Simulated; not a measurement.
# TlSr, a composed functional: a self-consistent calculation at fixed positions

Program: an electronic-structure code (development build), plane waves with its own PAW datasets. The cell is a known structure type with other elements put in, at an estimated volume. It was generated, and needn't be a real material.

## Input

Lengths are in Å, energies in eV and positions fractional. Keys for the starting density, mixing and convergence are left out.

```yaml
crystal:
  lattice:
    - [3.972887, 0.0, 0.0]
    - [0.0, 3.972887, 0.0]
    - [0.0, 0.0, 3.972887]
  atoms:
    - { symbol: Tl, position: [0.5, 0.5, 0.5] }
    - { symbol: Sr, position: [0.0, 0.0, 0.0] }
kpoints:
  mp_grid: { grid: [5, 5, 5], shift: [0.0, 0.0, 0.0] }
magnetization:
  spin_polarized: false
scf:
  occupations: { method: methfessel_paxton, width: 0.1587 }
  lower_state_search: "off"
hamiltonian:
  pseudopotentials: { kind: paw }
  xc:
    exchange: { pbe: { weight: 1.0, kappa: 1.082, mu: 0.2266 } }
    correlation: pbe
basis:
  ecutwfc: 420
```

## Result

- Free energy: -15016.7010 eV per cell, -7508.3505 eV per atom (its zero depends on the PAW datasets)
- Energy extrapolated to zero smearing: -15016.6966 eV per cell
- Valence electrons: 23
- k-points at the start of the run: 10
- Spin: not polarised

Electrons near each atom are the smooth valence density's integral over a sphere (radii in Å: Tl 1.40, Sr 1.40). The spheres may overlap, only waves up to 11 Å⁻¹ are summed, and the values aren't ionic charges.

| Atom | Electrons |
|---|---|
| Tl 1 | 11.35 |
| Sr 2 | 8.07 |

Long-wave Fourier components of the smooth valence density, as its integral over the cell times exp(-iG·r), in electrons:

| h k l | d, Å | Re | Im |
|---|---|---|---|
| 0 0 1 | 3.973 | -2.83 | 0.00 |
| 0 1 0 | 3.973 | -2.83 | 0.00 |
| 1 0 0 | 3.973 | -2.83 | 0.00 |
| 0 1 1 | 2.809 | 10.6 | 0.00 |
| 0 1 -1 | 2.809 | 10.6 | 0.00 |
| 1 0 1 | 2.809 | 10.6 | 0.00 |
| 1 0 -1 | 2.809 | 10.6 | 0.00 |
| 1 1 0 | 2.809 | 10.6 | 0.00 |
| 1 -1 0 | 2.809 | 10.6 | 0.00 |
| 1 1 1 | 2.294 | -1.58 | 0.00 |
| 1 1 -1 | 2.294 | -1.58 | 0.00 |
| 1 -1 1 | 2.294 | -1.58 | 0.00 |
| 1 -1 -1 | 2.294 | -1.58 | 0.00 |
| 0 0 2 | 1.986 | 6.02 | 0.00 |

This state isn't known to be the ground state.
